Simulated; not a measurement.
# Os6Si6La3, r2SCAN: a self-consistent calculation at fixed positions

Program: an electronic-structure code (development build), plane waves with its own PAW datasets. The cell is a slab in vacuum. It was generated, and needn't be a real material.

## Input

Lengths are in Å, energies in eV and positions fractional. Keys for the starting density, mixing and convergence are left out.

```yaml
crystal:
  lattice:
    - [5.800711, 0.0, 0.0]
    - [1.689189, -3.906162, 0.0]
    - [0.0, 0.0, 20.222977]
  atoms:
    - { symbol: Os, position: [0.525711, 0.233391, 0.011038] }
    - { symbol: Os, position: [0.794135, 0.059704, 0.203566] }
    - { symbol: Os, position: [0.05934, 0.925526, 0.400724] }
    - { symbol: Os, position: [0.64806, 0.669879, 0.110326] }
    - { symbol: Os, position: [0.920642, 0.50531, 0.30392] }
    - { symbol: Os, position: [0.18273, 0.353526, 0.496746] }
    - { symbol: Si, position: [0.436205, 0.264524, 0.132536] }
    - { symbol: Si, position: [0.712693, 0.107095, 0.32838] }
    - { symbol: Si, position: [0.985458, 0.956949, 0.518865] }
    - { symbol: Si, position: [0.002236, 0.470562, 0.181721] }
    - { symbol: Si, position: [0.272272, 0.308879, 0.376098] }
    - { symbol: Si, position: [0.546233, 0.157667, 0.56719] }
    - { symbol: La, position: [0.091305, 0.947872, 0.058492] }
    - { symbol: La, position: [0.357788, 0.788797, 0.25121] }
    - { symbol: La, position: [0.635563, 0.631193, 0.445697] }
kpoints:
  mp_grid: { grid: [4, 5, 1], shift: [0.5, 0.0, 0.0] }
magnetization:
  spin_polarized: false
scf:
  occupations: { method: fermi_dirac }
  lower_state_search: "off"
hamiltonian:
  pseudopotentials: { kind: paw }
  xc: r2scan
basis:
  ecutwfc: 500
```

## Result

- Free energy: -91015.8012 eV per cell, -6067.7201 eV per atom (its zero depends on the PAW datasets)
- Energy extrapolated to zero smearing: -91015.6256 eV per cell
- Valence electrons: 153
- k-points at the start of the run: 10
- Spin: not polarised

Electrons near each atom are the smooth valence density's integral over a sphere (radii in Å: Os 1.40, Si 1.40, La 1.40). The spheres may overlap, only waves up to 11 Å⁻¹ are summed, and the values aren't ionic charges.

| Atom | Electrons |
|---|---|
| Os 1 | 14.60 |
| Os 2 | 15.06 |
| Os 3 | 15.11 |
| Os 4 | 14.94 |
| Os 5 | 15.06 |
| Os 6 | 14.99 |
| Si 7 | 3.94 |
| Si 8 | 3.94 |
| Si 9 | 3.67 |
| Si 10 | 3.98 |
| Si 11 | 3.93 |
| Si 12 | 3.09 |
| La 13 | 8.19 |
| La 14 | 8.25 |
| La 15 | 8.25 |

Long-wave Fourier components of the smooth valence density, as its integral over the cell times exp(-iG·r), in electrons:

| h k l | d, Å | Re | Im |
|---|---|---|---|
| 0 0 1 | 20.223 | -9.42 | -79.4 |
| 0 0 2 | 10.111 | 19.6 | -4.43 |
| 0 0 3 | 6.741 | -6.32 | -18.8 |
| 1 0 0 | 5.324 | 7.99 | 10.5 |
| 1 0 1 | 5.149 | -11.1 | 5.62 |
| 1 0 -1 | 5.149 | -42.7 | 29.7 |
| 0 0 4 | 5.056 | 15.9 | -3.55 |
| 1 0 2 | 4.711 | 0.66 | 1.63 |
| 1 0 -2 | 4.711 | -23.7 | -37.3 |
| 1 0 3 | 4.178 | -4.54 | 0.84 |
| 1 0 -3 | 4.178 | 1.94 | -1.53 |
| 0 0 5 | 4.045 | -0.81 | -11.2 |
| 1 1 0 | 3.995 | -0.70 | 3.34 |
| 1 1 1 | 3.920 | 2.44 | 2.44 |

This state isn't known to be the ground state.
